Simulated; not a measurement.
# Er3OGe, r2SCAN: a self-consistent calculation at fixed positions

Program: an electronic-structure code (development build), plane waves with its own PAW datasets. The cell is a known structure type with other elements put in, at an estimated volume. It was generated, and needn't be a real material.

## Input

Lengths are in Å, energies in eV and positions fractional. Keys for the starting density, mixing and convergence are left out.

```yaml
crystal:
  lattice:
    - [4.73776258, 0.0, 0.0]
    - [0.0, 4.73776258, 0.0]
    - [0.0, 0.0, 4.73776258]
  atoms:
    - { symbol: Er, position: [0.5, 0.5, 0.0] }
    - { symbol: Er, position: [0.0, 0.5, 0.5] }
    - { symbol: Er, position: [0.5, 0.0, 0.5] }
    - { symbol: O, position: [0.5, 0.5, 0.5] }
    - { symbol: Ge, position: [0.0, 0.0, 0.0] }
kpoints:
  mp_grid: { grid: [4, 4, 4], shift: [0.0, 0.0, 0.0] }
magnetization:
  spin_polarized: false
scf:
  occupations: { method: tetrahedron }
hamiltonian:
  pseudopotentials: { kind: paw }
  xc: r2scan
basis:
  ecutwfc: 500
```

## Result

- Free energy: -41166.7046 eV per cell, -8233.3409 eV per atom (its zero depends on the PAW datasets)
- Valence electrons: 86
- k-points at the start of the run: 36 (the crystal's symmetry wasn't imposed)
- Spin: not polarised

Electrons near each atom are the smooth valence density's integral over a sphere (radii in Å: Er 1.40, O 0.95, Ge 1.40). The spheres may overlap, only waves up to 11 Å⁻¹ are summed, and the values aren't ionic charges.

| Atom | Electrons |
|---|---|
| Er 1 | 20.10 |
| Er 2 | 20.10 |
| Er 3 | 20.10 |
| O 4 | 5.76 |
| Ge 5 | 12.84 |

Long-wave Fourier components of the smooth valence density, as its integral over the cell times exp(-iG·r), in electrons:

| h k l | d, Å | Re | Im |
|---|---|---|---|
| 0 0 1 | 4.738 | -11.5 | 0.00 |
| 0 1 0 | 4.738 | -11.5 | 0.00 |
| 1 0 0 | 4.738 | -11.5 | 0.00 |
| 0 1 1 | 3.350 | -0.43 | 0.00 |
| 0 1 -1 | 3.350 | -0.44 | 0.00 |
| 1 0 1 | 3.350 | -0.44 | 0.00 |
| 1 0 -1 | 3.350 | -0.43 | 0.00 |
| 1 1 0 | 3.350 | -0.44 | 0.00 |
| 1 -1 0 | 3.350 | -0.43 | 0.00 |
| 1 1 1 | 2.735 | 45.9 | 0.00 |
| 1 1 -1 | 2.735 | 45.9 | 0.00 |
| 1 -1 1 | 2.735 | 45.9 | 0.00 |
| 1 -1 -1 | 2.735 | 45.9 | 0.00 |
| 0 0 2 | 2.369 | 48.7 | 0.00 |

This state isn't known to be the ground state.
